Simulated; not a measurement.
# Pt10Ti6, PBE: a self-consistent calculation at fixed positions

Program: an electronic-structure code (development build), plane waves with its own PAW datasets. The cell is disordered. It was generated, and needn't be a real material.

## Input

Lengths are in Å, energies in eV and positions fractional. Keys for the starting density, mixing and convergence are left out.

```yaml
crystal:
  lattice:
    - [6.538665, -0.364727, -0.597057]
    - [1.147129, 6.307522, 1.063454]
    - [-0.013403, -0.195813, 6.094883]
  atoms:
    - { symbol: Pt, position: [0.002612, 0.177194, 0.189456] }
    - { symbol: Pt, position: [0.193108, 0.58231, 0.072999] }
    - { symbol: Pt, position: [0.663945, 0.226656, 0.92346] }
    - { symbol: Pt, position: [0.95804, 0.412169, 0.842983] }
    - { symbol: Pt, position: [0.123986, 0.689522, 0.668123] }
    - { symbol: Pt, position: [0.757225, 0.221834, 0.455529] }
    - { symbol: Pt, position: [0.504482, 0.524163, 0.449174] }
    - { symbol: Pt, position: [0.47281, 0.578557, 0.833263] }
    - { symbol: Ti, position: [0.75899, 0.844481, 0.8222] }
    - { symbol: Ti, position: [0.066946, 0.064139, 0.725813] }
    - { symbol: Pt, position: [0.058272, 0.409797, 0.46315] }
    - { symbol: Pt, position: [0.417128, 0.972158, 0.954926] }
    - { symbol: Ti, position: [0.760794, 0.52945, 0.15427] }
    - { symbol: Ti, position: [0.404348, 0.157143, 0.550541] }
    - { symbol: Ti, position: [0.684781, 0.856554, 0.377034] }
    - { symbol: Ti, position: [0.268169, 0.861959, 0.32112] }
kpoints:
  mp_grid: { grid: [3, 3, 3], shift: [0.0, 0.5, 0.5] }
magnetization:
  spin_polarized: false
scf:
  occupations: { method: fermi_dirac }
  lower_state_search: "off"
hamiltonian:
  pseudopotentials: { kind: paw }
  xc: pbe
basis:
  ecutwfc: 420
```

## Result

- Free energy: -140225.6349 eV per cell, -8764.1022 eV per atom (its zero depends on the PAW datasets)
- Energy extrapolated to zero smearing: -140225.3773 eV per cell
- Valence electrons: 252
- k-points at the start of the run: 14
- Spin: not polarised

Electrons near each atom are the smooth valence density's integral over a sphere (radii in Å: Pt 1.40, Ti 1.40). The spheres may overlap, only waves up to 11 Å⁻¹ are summed, and the values aren't ionic charges.

| Atom | Electrons |
|---|---|
| Pt 1 | 17.50 |
| Pt 2 | 17.32 |
| Pt 3 | 17.44 |
| Pt 4 | 17.80 |
| Pt 5 | 17.68 |
| Pt 6 | 17.64 |
| Pt 7 | 17.42 |
| Pt 8 | 17.51 |
| Ti 9 | 11.08 |
| Ti 10 | 11.38 |
| Pt 11 | 17.68 |
| Pt 12 | 17.26 |
| Ti 13 | 11.47 |
| Ti 14 | 11.20 |
| Ti 15 | 10.97 |
| Ti 16 | 11.25 |

Long-wave Fourier components of the smooth valence density, as its integral over the cell times exp(-iG·r), in electrons:

| h k l | d, Å | Re | Im |
|---|---|---|---|
| 1 0 0 | 6.501 | 6.96 | 1.39 |
| 0 1 0 | 6.395 | -24.3 | -13.3 |
| 0 0 1 | 6.010 | -0.46 | 15.3 |
| 1 1 0 | 4.861 | 17.6 | -15.8 |
| 0 1 1 | 4.731 | -4.13 | 5.57 |
| 1 0 -1 | 4.669 | -6.48 | 4.86 |
| 1 -1 0 | 4.307 | -38.4 | 23.4 |
| 1 0 1 | 4.195 | -0.20 | -1.72 |
| 0 1 -1 | 4.097 | 9.15 | 8.14 |
| 1 1 1 | 3.834 | -21.3 | -8.83 |
| 1 -1 -1 | 3.816 | -24.0 | 1.91 |
| 1 1 -1 | 3.727 | 12.4 | -5.03 |
| 1 -1 1 | 3.253 | -5.33 | -3.06 |
| 2 0 0 | 3.251 | 12.9 | -18.1 |

This state isn't known to be the ground state.
